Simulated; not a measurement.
# AuCrS2, a composed functional: a self-consistent calculation at fixed positions

Program: an electronic-structure code (development build), plane waves with its own PAW datasets. The cell is strained, with displaced atoms. It was generated, and needn't be a real material.

## Input

Lengths are in Å, energies in eV and positions fractional. Keys for the starting density, mixing and convergence are left out.

```yaml
crystal:
  lattice:
    - [1.686578, 2.932961, -0.00385]
    - [-1.703316, 2.942625, 0.011237]
    - [-1.728733, 0.992856, 7.030181]
  atoms:
    - { symbol: Au, position: [0.820393, 0.336974, 0.507717], spin: 0.0 }
    - { symbol: Cr, position: [0.315111, 0.335917, 0.989763], spin: 3.0 }
    - { symbol: S, position: [0.932918, 0.093261, 0.830416], spin: 0.0 }
    - { symbol: S, position: [0.716354, 0.566153, 0.165846], spin: 0.0 }
kpoints:
  mp_grid: { grid: [4, 4, 2], shift: [0, 0, 0] }
magnetization:
  spin_polarized: true
scf:
  occupations: { method: methfessel_paxton, width: 0.0208 }
hamiltonian:
  pseudopotentials: { kind: paw }
  xc:
    exchange: pbe
    correlation: pbe
    exx: { coeff: 0.236, omega: 0.285 }
basis:
  ecutwfc: 420
```

## Result

The hybrid ran on the mesh above. Its free energy and density were then corrected to a 6×6×3 mesh, by adding the change that a PBE run showed between the two meshes.

- Free energy: -18336.2387 eV per cell, -4584.0597 eV per atom (its zero depends on the PAW datasets)
- Valence electrons: 45
- k-points at the start of the run: 20
- Spin: collinear
- Total spin moment of the cell: about 3.0 μB

Electrons near each atom are the smooth valence density's integral over a sphere (radii in Å: Au 1.40, Cr 1.40, S 1.32). The spheres may overlap, only waves up to 11 Å⁻¹ are summed, and the values aren't ionic charges. The spin moments are the program's own, from other spheres that don't overlap.

| Atom | Electrons | Spin moment, μB |
|---|---|---|
| Au 1 | 17.88 | 0.01 |
| Cr 2 | 13.97 | 2.58 |
| S 3 | 5.80 | -0.04 |
| S 4 | 5.63 | -0.03 |

Long-wave Fourier components of the smooth valence density, as its integral over the cell times exp(-iG·r), in electrons:

| h k l | d, Å | Re | Im |
|---|---|---|---|
| 0 0 1 | 7.021 | 0.64 | 1.71 |
| 0 0 2 | 3.511 | 20.0 | -0.08 |
| 0 1 1 | 2.919 | 4.12 | 4.91 |
| 1 1 0 | 2.909 | 2.85 | -4.87 |
| 1 0 0 | 2.898 | 2.95 | 5.26 |
| 1 1 1 | 2.832 | -12.1 | 17.6 |
| 0 1 0 | 2.828 | -10.6 | -17.5 |
| 1 0 -1 | 2.826 | -8.69 | -18.9 |
| 0 1 2 | 2.579 | -7.80 | -12.6 |
| 1 1 -1 | 2.563 | -8.27 | 12.1 |
| 1 0 1 | 2.553 | -5.95 | -13.4 |
| 1 1 2 | 2.413 | -2.94 | 0.12 |
| 1 0 -2 | 2.412 | -2.36 | -0.72 |
| 0 1 -1 | 2.403 | -1.50 | -0.88 |

This state isn't known to be the ground state.
